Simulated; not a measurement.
# PtF6Zn, a composed functional: a self-consistent calculation at fixed positions

Program: an electronic-structure code (development build), plane waves with its own PAW datasets. The cell is a slab in vacuum. It was generated, and needn't be a real material.

## Input

Lengths are in Å, energies in eV and positions fractional. Keys for the starting density, mixing and convergence are left out.

```yaml
crystal:
  lattice:
    - [4.984575, 0.0, 0.0]
    - [0.725919, -7.511133, 0.0]
    - [0.0, 0.0, 10.378731]
  atoms:
    - { symbol: Pt, position: [0.895976, 0.096705, 0.045174] }
    - { symbol: F, position: [0.190442, 0.551349, 0.135649] }
    - { symbol: F, position: [0.785871, 0.328751, 0.05038] }
    - { symbol: F, position: [0.681225, 0.633135, 0.209725] }
    - { symbol: F, position: [0.079096, 0.1373, 0.198207] }
    - { symbol: F, position: [0.062372, 0.846323, 0.059804] }
    - { symbol: F, position: [0.611975, 0.021501, 0.152027] }
    - { symbol: Zn, position: [0.900351, 0.600311, 0.053388] }
kpoints:
  mp_grid: { grid: [4, 3, 1], shift: [0.5, 0.5, 0.0] }
magnetization:
  spin_polarized: false
scf:
  occupations: { method: fermi_dirac, width: 0.0684 }
  lower_state_search: "off"
hamiltonian:
  pseudopotentials: { kind: paw }
  xc:
    exchange: { pbe: { weight: 1.0, kappa: 0.791, mu: 0.2117 } }
    correlation: lyp
basis:
  ecutwfc: 420
```

## Result

- Free energy: -20653.4890 eV per cell, -2581.6861 eV per atom (its zero depends on the PAW datasets)
- Energy extrapolated to zero smearing: -20653.4309 eV per cell
- Valence electrons: 72
- k-points at the start of the run: 6
- Spin: not polarised

Electrons near each atom are the smooth valence density's integral over a sphere (radii in Å: Pt 1.40, F 0.96, Zn 1.40). The spheres may overlap, only waves up to 11 Å⁻¹ are summed, and the values aren't ionic charges.

| Atom | Electrons |
|---|---|
| Pt 1 | 17.43 |
| F 2 | 6.69 |
| F 3 | 6.80 |
| F 4 | 6.53 |
| F 5 | 6.61 |
| F 6 | 6.67 |
| F 7 | 6.58 |
| Zn 8 | 11.88 |

Long-wave Fourier components of the smooth valence density, as its integral over the cell times exp(-iG·r), in electrons:

| h k l | d, Å | Re | Im |
|---|---|---|---|
| 0 0 1 | 10.379 | 52.2 | -37.6 |
| 0 1 0 | 7.511 | 4.99 | -1.84 |
| 0 1 1 | 6.085 | 5.17 | -3.82 |
| 0 1 -1 | 6.085 | 3.67 | -1.07 |
| 0 0 2 | 5.189 | 16.2 | -42.2 |
| 1 0 0 | 4.962 | 27.2 | 19.2 |
| 1 0 1 | 4.476 | 31.3 | 7.10 |
| 1 0 -1 | 4.476 | 17.6 | 24.5 |
| 1 1 0 | 4.336 | 8.27 | -0.92 |
| 0 1 2 | 4.269 | 2.94 | -5.04 |
| 0 1 -2 | 4.269 | 2.44 | -0.96 |
| 1 1 1 | 4.001 | 7.48 | 4.17 |
| 1 1 -1 | 4.001 | 12.6 | 2.37 |
| 1 -1 0 | 3.968 | -1.13 | 4.10 |

This state isn't known to be the ground state.
